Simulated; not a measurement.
# Ba2CuWN6, PBE +U: a self-consistent calculation at fixed positions

Program: an electronic-structure code (development build), plane waves with its own PAW datasets. The cell is a known structure type with other elements put in, then strained and with its atoms displaced. It was generated, and needn't be a real material.

## Input

Lengths are in Å, energies in eV and positions fractional. Keys for the starting density, mixing and convergence are left out.

```yaml
crystal:
  lattice:
    - [-0.069006, 5.595753, 0.003026]
    - [5.56465, -0.069006, -0.047613]
    - [2.784773, 2.761026, -4.35222]
  atoms:
    - { symbol: Ba, position: [0.745353, 0.232725, 0.528751], spin: 0.0 }
    - { symbol: Ba, position: [0.243862, 0.744584, 0.513641], spin: 0.0 }
    - { symbol: Cu, position: [0.003751, 0.011658, 0.985242], spin: 1.0 }
    - { symbol: W, position: [0.463859, 0.522338, 0.001452], spin: 1.0 }
    - { symbol: "N", position: [0.244941, 0.260417, 0.999686], spin: 0.0 }
    - { symbol: "N", position: [0.272699, 0.764734, 0.013279], spin: 0.0 }
    - { symbol: "N", position: [0.746907, 0.711657, 0.00226], spin: 0.0 }
    - { symbol: "N", position: [0.736037, 0.251996, 0.999745], spin: 0.0 }
    - { symbol: "N", position: [0.298035, 0.296016, 0.434614], spin: 0.0 }
    - { symbol: "N", position: [0.712941, 0.716002, 0.550759], spin: 0.0 }
kpoints:
  mp_grid: { grid: [4, 4, 4], shift: [0.5, 0.5, 0.0] }
magnetization:
  spin_polarized: true
scf:
  occupations: { method: methfessel_paxton, width: 0.2022 }
hamiltonian:
  pseudopotentials: { kind: paw }
  xc: pbe
  hubbard:
    projectors: all-electron-ortho-atomic
    sites:
      - { species: Cu, l: d, u_eff: 5.07 }
      - { species: W, l: d, u_eff: 2.55 }
      - { species: "N", l: p, u_eff: 0.0 }
    v: [{ species: [Cu, "N"], l: [d, p], v: 0.38, r_cut: 2.361 }]
basis:
  ecutwfc: 420
```

## Result

- Free energy: -31204.0254 eV per cell, -3120.4025 eV per atom (its zero depends on the PAW datasets)
- Energy extrapolated to zero smearing: -31204.0274 eV per cell
- Valence electrons: 83
- k-points at the start of the run: 32
- Spin: collinear
- Total spin moment of the cell: about 3.6 μB

Electrons near each atom are the smooth valence density's integral over a sphere (radii in Å: Ba 1.40, Cu 1.40, W 1.40, N 1.02). The spheres may overlap, only waves up to 11 Å⁻¹ are summed, and the values aren't ionic charges. The spin moments are the program's own, from other spheres that don't overlap.

| Atom | Electrons | Spin moment, μB |
|---|---|---|
| Ba 1 | 7.47 | 0.03 |
| Ba 2 | 7.47 | 0.03 |
| Cu 3 | 18.87 | 0.03 |
| W 4 | 14.11 | -0.04 |
| N 5 | 4.83 | 0.30 |
| N 6 | 5.03 | 0.10 |
| N 7 | 4.78 | 0.35 |
| N 8 | 4.56 | 0.76 |
| N 9 | 4.78 | 0.61 |
| N 10 | 4.71 | 0.69 |

Long-wave Fourier components of the smooth valence density, as its integral over the cell times exp(-iG·r), in electrons:

| h k l | d, Å | Re | Im |
|---|---|---|---|
| 0 1 1 | 4.717 | 5.14 | 1.72 |
| 1 0 0 | 4.701 | 3.51 | -2.69 |
| 1 0 1 | 4.697 | 3.91 | -1.02 |
| 0 1 0 | 4.644 | 3.84 | 0.25 |
| 0 0 1 | 4.330 | 23.7 | 2.20 |
| 1 -1 0 | 3.994 | 22.3 | 3.91 |
| 1 1 1 | 3.897 | 22.7 | -1.08 |
| 1 -1 -1 | 2.955 | 21.3 | 2.14 |
| 1 -1 1 | 2.917 | 20.8 | 2.79 |
| 1 1 2 | 2.913 | 20.9 | -1.13 |
| 1 1 0 | 2.880 | 21.6 | -0.95 |
| 2 0 1 | 2.797 | 19.8 | 3.35 |
| 0 2 1 | 2.781 | 20.3 | -2.91 |
| 0 1 2 | 2.580 | 9.76 | 2.61 |

This state isn't known to be the ground state.
